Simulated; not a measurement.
# Pt2CdI2, PBE: a self-consistent calculation at fixed positions

Program: an electronic-structure code (development build), plane waves with its own PAW datasets. The cell is a known structure type with other elements put in, then strained and with its atoms displaced. It was generated, and needn't be a real material.

## Input

Lengths are in Å, energies in eV and positions fractional. Keys for the starting density, mixing and convergence are left out.

```yaml
crystal:
  lattice:
    - [-2.595056, 3.226691, 5.031089]
    - [5.058634, 0.015158, -0.075043]
    - [2.614787, 3.236166, -5.027418]
  atoms:
    - { symbol: Pt, position: [0.623318, 0.494605, 0.698596] }
    - { symbol: Pt, position: [0.269894, 0.500836, 0.258231] }
    - { symbol: Cd, position: [0.039633, 0.995265, 0.038188] }
    - { symbol: I, position: [0.657041, 0.195061, 0.269505] }
    - { symbol: I, position: [0.311368, 0.769424, 0.652061] }
kpoints:
  mp_grid: { grid: [4, 4, 4], shift: [0.0, 0.5, 0.5] }
magnetization:
  spin_polarized: false
scf:
  occupations: { method: fermi_dirac }
  lower_state_search: "off"
hamiltonian:
  pseudopotentials: { kind: paw }
  xc: pbe
basis:
  ecutwfc: 420
```

## Result

- Free energy: -48323.0662 eV per cell, -9664.6132 eV per atom (its zero depends on the PAW datasets)
- Energy extrapolated to zero smearing: -48322.9788 eV per cell
- Valence electrons: 90
- k-points at the start of the run: 32
- Spin: not polarised

Electrons near each atom are the smooth valence density's integral over a sphere (radii in Å: Pt 1.40, Cd 1.40, I 1.40). The spheres may overlap, only waves up to 11 Å⁻¹ are summed, and the values aren't ionic charges.

| Atom | Electrons |
|---|---|
| Pt 1 | 16.65 |
| Pt 2 | 16.66 |
| Cd 3 | 18.50 |
| I 4 | 14.91 |
| I 5 | 14.95 |

Long-wave Fourier components of the smooth valence density, as its integral over the cell times exp(-iG·r), in electrons:

| h k l | d, Å | Re | Im |
|---|---|---|---|
| 1 0 0 | 5.428 | -9.13 | -10.1 |
| 0 0 1 | 5.421 | 1.32 | -7.46 |
| 1 0 -1 | 4.990 | 27.0 | 8.13 |
| 1 -1 -1 | 4.566 | 4.06 | -9.71 |
| 0 1 0 | 4.457 | -5.96 | 0.74 |
| 0 1 1 | 3.994 | -2.18 | -11.0 |
| 1 -1 0 | 3.971 | 2.00 | -0.37 |
| 1 0 1 | 3.231 | 15.8 | -7.88 |
| 1 -1 -2 | 3.154 | 22.1 | -2.89 |
| 2 -1 -1 | 3.145 | 35.5 | 1.95 |
| 1 1 0 | 3.084 | 38.0 | 3.85 |
| 0 1 -1 | 3.071 | 33.6 | 0.94 |
| 2 0 -1 | 2.959 | 20.0 | -11.7 |
| 1 0 -2 | 2.956 | 32.1 | -4.02 |

This state isn't known to be the ground state.
